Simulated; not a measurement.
# RhOK3TiPb3, r2SCAN +U: a self-consistent calculation at fixed positions

Program: an electronic-structure code (development build), plane waves with its own PAW datasets. The cell is a stack of two films. It was generated, and needn't be a real material.

## Input

Lengths are in Å, energies in eV and positions fractional. Keys for the starting density, mixing and convergence are left out.

```yaml
crystal:
  lattice:
    - [4.952055, 0.000884, 0.016455]
    - [-0.000884, -4.923441, -0.006004]
    - [0.034053, 0.012426, 10.110645]
  atoms:
    - { symbol: Rh, position: [0.003298, 0.119181, 0.430338], spin: 1.0 }
    - { symbol: O, position: [0.505914, 0.605002, 0.141564] }
    - { symbol: K, position: [0.510634, 0.106094, 0.145693] }
    - { symbol: K, position: [0.012033, 0.604372, 0.142889] }
    - { symbol: K, position: [0.505447, 0.596663, 0.428214] }
    - { symbol: Ti, position: [0.200022, 0.407668, 0.87772], spin: 1.0 }
    - { symbol: Pb, position: [0.697272, 0.911024, 0.888097] }
    - { symbol: Pb, position: [0.687439, 0.409005, 0.683446] }
    - { symbol: Pb, position: [0.203588, 0.935892, 0.677106] }
kpoints:
  mp_grid: { grid: [4, 4, 2], shift: [0.5, 0.0, 0.0] }
magnetization:
  spin_polarized: true
scf:
  occupations: { method: gaussian, width: 0.0249 }
hamiltonian:
  pseudopotentials: { kind: paw }
  xc: r2scan
  hubbard:
    projectors: all-electron-ortho-atomic
    sites:
      - { species: Rh, l: d, u_eff: 3.19 }
      - { species: Ti, l: d, u_eff: 3.17 }
      - { species: O, l: p, u_eff: 6.13 }
basis:
  ecutwfc: 500
```

## Result

- Free energy: -49869.9989 eV per cell, -5541.1110 eV per atom (its zero depends on the PAW datasets)
- Energy extrapolated to zero smearing: -49869.9989 eV per cell
- Valence electrons: 104
- k-points at the start of the run: 16
- Spin: collinear
- Total spin moment of the cell: about 4.1 μB

Electrons near each atom are the smooth valence density's integral over a sphere (radii in Å: Rh 1.40, O 0.95, K 1.40, Ti 1.40, Pb 1.40). The spheres may overlap, only waves up to 11 Å⁻¹ are summed, and the values aren't ionic charges. The spin moments are the program's own, from other spheres that don't overlap.

| Atom | Electrons | Spin moment, μB |
|---|---|---|
| Rh 1 | 15.99 | 0.97 |
| O 2 | 5.67 | 0.00 |
| K 3 | 7.98 | 0.01 |
| K 4 | 7.95 | 0.02 |
| K 5 | 7.89 | 0.00 |
| Ti 6 | 10.61 | 2.20 |
| Pb 7 | 12.05 | 0.03 |
| Pb 8 | 12.07 | -0.02 |
| Pb 9 | 12.04 | 0.01 |

Long-wave Fourier components of the smooth valence density, as its integral over the cell times exp(-iG·r), in electrons:

| h k l | d, Å | Re | Im |
|---|---|---|---|
| 0 0 1 | 10.111 | -1.14 | 11.6 |
| 0 0 2 | 5.055 | -2.85 | 0.92 |
| 1 0 0 | 4.952 | -0.12 | 0.79 |
| 0 1 0 | 4.923 | 1.99 | -3.43 |
| 1 0 1 | 4.459 | -10.1 | 2.30 |
| 1 0 -1 | 4.436 | -10.4 | 1.22 |
| 0 1 -1 | 4.431 | -8.63 | 5.85 |
| 0 1 1 | 4.422 | -4.94 | 10.6 |
| 1 0 2 | 3.549 | 5.17 | 11.1 |
| 0 1 -2 | 3.531 | -1.50 | -9.01 |
| 1 0 -2 | 3.526 | 6.75 | -9.50 |
| 0 1 2 | 3.523 | 10.8 | 4.71 |
| 1 -1 0 | 3.492 | 10.1 | 6.89 |
| 1 1 0 | 3.491 | 8.32 | -8.58 |

This state isn't known to be the ground state.
